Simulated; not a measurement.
# Na4Cu2Cl4Br4, PBE: a self-consistent calculation at fixed positions

Program: an electronic-structure code (development build), plane waves with its own PAW datasets. The cell is a known structure type with other elements put in, then strained and with its atoms displaced. It was generated, and needn't be a real material.

## Input

Lengths are in Å, energies in eV and positions fractional. Keys for the starting density, mixing and convergence are left out.

```yaml
crystal:
  lattice:
    - [0.015122, 6.740766, 0.009427]
    - [7.563741, -3.353415, -0.02551]
    - [0.018581, -0.00945, -6.750644]
  atoms:
    - { symbol: Na, position: [0.374048, 0.740417, 0.004096] }
    - { symbol: Na, position: [0.12737, 0.266106, 0.499819] }
    - { symbol: Na, position: [0.640939, 0.264864, 0.005688] }
    - { symbol: Na, position: [0.886276, 0.736492, 0.501083] }
    - { symbol: Cu, position: [0.993967, 0.99573, 0.004036], spin: 1.0 }
    - { symbol: Cu, position: [0.509289, 0.997692, 0.484487], spin: 1.0 }
    - { symbol: Cl, position: [0.220961, 0.983334, 0.776677] }
    - { symbol: Cl, position: [0.27584, 0.994691, 0.271903] }
    - { symbol: Cl, position: [0.766119, 0.984965, 0.236456] }
    - { symbol: Cl, position: [0.708429, 0.995591, 0.731279] }
    - { symbol: Br, position: [0.161967, 0.304756, 0.007999] }
    - { symbol: Br, position: [0.326924, 0.668688, 0.515836] }
    - { symbol: Br, position: [0.872512, 0.714939, 0.983225] }
    - { symbol: Br, position: [0.639458, 0.317401, 0.515058] }
kpoints:
  mp_grid: { grid: [3, 3, 3], shift: [0.5, 0.0, 0.0] }
magnetization:
  spin_polarized: true
scf:
  occupations: { method: fermi_dirac }
hamiltonian:
  pseudopotentials: { kind: paw }
  xc: pbe
basis:
  ecutwfc: 420
```

## Result

- Free energy: -34660.1186 eV per cell, -2475.7228 eV per atom (its zero depends on the PAW datasets)
- Energy extrapolated to zero smearing: -34660.0360 eV per cell
- Valence electrons: 130
- k-points at the start of the run: 14
- Spin: collinear
- Total spin moment of the cell: about 0.7 μB

Electrons near each atom are the smooth valence density's integral over a sphere (radii in Å: Na 1.40, Cu 1.40, Cl 1.28, Br 1.40). The spheres may overlap, only waves up to 11 Å⁻¹ are summed, and the values aren't ionic charges. The spin moments are the program's own, from other spheres that don't overlap.

| Atom | Electrons | Spin moment, μB |
|---|---|---|
| Na 1 | 8.13 | 0.00 |
| Na 2 | 8.10 | 0.00 |
| Na 3 | 8.09 | 0.00 |
| Na 4 | 8.11 | 0.00 |
| Cu 5 | 19.12 | 0.06 |
| Cu 6 | 18.91 | 0.26 |
| Cl 7 | 6.29 | 0.01 |
| Cl 8 | 6.34 | 0.04 |
| Cl 9 | 6.33 | 0.01 |
| Cl 10 | 6.32 | 0.04 |
| Br 11 | 6.12 | 0.01 |
| Br 12 | 6.11 | 0.06 |
| Br 13 | 6.28 | 0.01 |
| Br 14 | 6.10 | 0.06 |

Long-wave Fourier components of the smooth valence density, as its integral over the cell times exp(-iG·r), in electrons:

| h k l | d, Å | Re | Im |
|---|---|---|---|
| 0 1 0 | 7.571 | 49.5 | 2.40 |
| 0 0 1 | 6.750 | -0.04 | -1.16 |
| 1 0 0 | 6.168 | 0.75 | 0.13 |
| 1 -1 0 | 6.148 | -1.00 | 0.66 |
| 0 1 1 | 5.052 | 1.25 | -1.89 |
| 0 1 -1 | 5.025 | 3.05 | 3.23 |
| 1 -1 -1 | 4.556 | 23.3 | -1.01 |
| 1 0 -1 | 4.554 | 24.0 | -0.94 |
| 1 0 1 | 4.553 | 23.5 | 1.36 |
| 1 -1 1 | 4.535 | 25.0 | -0.24 |
| 1 1 0 | 4.049 | 0.56 | 4.31 |
| 1 -2 0 | 4.032 | -1.25 | 1.16 |
| 0 2 0 | 3.786 | 9.68 | 4.79 |
| 1 1 1 | 3.477 | 38.3 | 0.68 |

This state isn't known to be the ground state.
